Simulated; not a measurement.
# HoS, PBE +U: a self-consistent calculation at fixed positions

Program: an electronic-structure code (development build), plane waves with its own PAW datasets. The cell is a known structure type with other elements put in, then strained and with its atoms displaced. It was generated, and needn't be a real material.

## Input

Lengths are in Å, energies in eV and positions fractional. Keys for the starting density, mixing and convergence are left out.

```yaml
crystal:
  lattice:
    - [0.031493, 2.734292, 2.756877]
    - [2.763723, 0.020765, 2.767605]
    - [2.769996, 2.751293, 0.014492]
  atoms:
    - { symbol: Ho, position: [0.023714, 0.989754, 0.978637] }
    - { symbol: S, position: [0.459512, 0.509423, 0.526306] }
kpoints:
  mp_grid: { grid: [6, 6, 6], shift: [0.5, 0.5, 0.0] }
magnetization:
  spin_polarized: false
scf:
  occupations: { method: fermi_dirac }
hamiltonian:
  pseudopotentials: { kind: paw }
  xc: pbe
  hubbard:
    projectors: all-electron-ortho-atomic
    sites: [{ species: Ho, l: f, u_eff: 5.29 }]
basis:
  ecutwfc: 420
```

## Result

- Free energy: -12220.7129 eV per cell, -6110.3565 eV per atom (its zero depends on the PAW datasets)
- Energy extrapolated to zero smearing: -12220.6494 eV per cell
- Valence electrons: 27
- k-points at the start of the run: 108
- Spin: not polarised

Electrons near each atom are the smooth valence density's integral over a sphere (radii in Å: Ho 1.40, S 1.32). The spheres may overlap, only waves up to 11 Å⁻¹ are summed, and the values aren't ionic charges.

| Atom | Electrons |
|---|---|
| Ho 1 | 19.09 |
| S 2 | 5.55 |

Eigenvalues of the Hubbard occupation matrices (for one spin):

- Ho 1 4f: 0.01 0.34 1.00 1.00 1.00 1.00 1.00

Long-wave Fourier components of the smooth valence density, as its integral over the cell times exp(-iG·r), in electrons:

| h k l | d, Å | Re | Im |
|---|---|---|---|
| 1 1 1 | 3.197 | 11.2 | 0.62 |
| 0 0 1 | 3.174 | 11.1 | 2.39 |
| 0 1 0 | 3.164 | 11.1 | 1.09 |
| 1 0 0 | 3.148 | 11.1 | -2.84 |
| 1 1 0 | 2.755 | 15.0 | -0.63 |
| 0 1 1 | 2.751 | 14.8 | 2.00 |
| 1 0 1 | 2.732 | 15.0 | 0.01 |
| 1 2 1 | 1.956 | 9.78 | 1.01 |
| 1 1 2 | 1.952 | 9.69 | 1.57 |
| 2 1 1 | 1.941 | 9.70 | -0.70 |
| 0 1 -1 | 1.939 | 9.73 | -0.55 |
| 1 0 -1 | 1.938 | 9.29 | -2.23 |
| 1 -1 0 | 1.925 | 9.41 | -1.69 |
| 1 2 2 | 1.669 | 6.95 | 1.82 |

This state isn't known to be the ground state.
